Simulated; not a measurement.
# Ni3Cd3Ce3, PBE: a self-consistent calculation at fixed positions

Program: an electronic-structure code (development build), plane waves with its own PAW datasets. The cell is a known structure type with other elements put in, then strained and with its atoms displaced. It was generated, and needn't be a real material.

## Input

Lengths are in Å, energies in eV and positions fractional. Keys for the starting density, mixing and convergence are left out.

```yaml
crystal:
  lattice:
    - [7.337714, 0.032157, -0.018919]
    - [-3.641008, 6.332948, 0.015401]
    - [-0.009908, 0.003593, 3.85576]
  atoms:
    - { symbol: Ni, position: [0.002297, 0.004195, 0.97744] }
    - { symbol: Cd, position: [0.756944, 0.015445, 0.536718] }
    - { symbol: Cd, position: [0.252868, 0.238064, 0.492889] }
    - { symbol: Cd, position: [0.005278, 0.747599, 0.501541] }
    - { symbol: Ni, position: [0.312603, 0.674334, 0.494192] }
    - { symbol: Ni, position: [0.673845, 0.350101, 0.562765] }
    - { symbol: Ce, position: [0.388032, 0.982013, 0.975896] }
    - { symbol: Ce, position: [0.578988, 0.598874, 0.99732] }
    - { symbol: Ce, position: [0.959078, 0.35828, 0.995988] }
kpoints:
  mp_grid: { grid: [3, 3, 5], shift: [0.5, 0.0, 0.5] }
magnetization:
  spin_polarized: false
scf:
  occupations: { method: fermi_dirac }
  lower_state_search: "off"
hamiltonian:
  pseudopotentials: { kind: paw }
  xc: pbe
basis:
  ecutwfc: 420
```

## Result

- Free energy: -62011.1480 eV per cell, -6890.1276 eV per atom (its zero depends on the PAW datasets)
- Energy extrapolated to zero smearing: -62010.8781 eV per cell
- Valence electrons: 150
- k-points at the start of the run: 23
- Spin: not polarised

Electrons near each atom are the smooth valence density's integral over a sphere (radii in Å: Ni 1.38, Cd 1.40, Ce 1.40). The spheres may overlap, only waves up to 11 Å⁻¹ are summed, and the values aren't ionic charges.

| Atom | Electrons |
|---|---|
| Ni 1 | 17.74 |
| Cd 2 | 19.03 |
| Cd 3 | 18.98 |
| Cd 4 | 18.98 |
| Ni 5 | 17.63 |
| Ni 6 | 17.66 |
| Ce 7 | 9.42 |
| Ce 8 | 9.36 |
| Ce 9 | 9.48 |

Long-wave Fourier components of the smooth valence density, as its integral over the cell times exp(-iG·r), in electrons:

| h k l | d, Å | Re | Im |
|---|---|---|---|
| 1 0 0 | 6.377 | 14.8 | -0.67 |
| 0 1 0 | 6.349 | 14.1 | -1.58 |
| 1 -1 0 | 6.329 | 8.51 | -2.19 |
| 0 0 1 | 3.856 | -40.8 | 11.7 |
| 1 1 0 | 3.680 | 27.6 | 12.1 |
| 2 -1 0 | 3.669 | 16.0 | -15.3 |
| 1 -2 0 | 3.652 | 19.4 | 24.2 |
| 1 0 -1 | 3.305 | 16.3 | 3.20 |
| 1 -1 -1 | 3.301 | 10.6 | 5.27 |
| 0 1 1 | 3.298 | 15.7 | 1.30 |
| 1 0 1 | 3.294 | -1.28 | 2.03 |
| 0 1 -1 | 3.293 | 6.81 | -4.43 |
| 1 -1 1 | 3.285 | 15.5 | 2.04 |
| 2 0 0 | 3.189 | -10.0 | 2.13 |

This state isn't known to be the ground state.
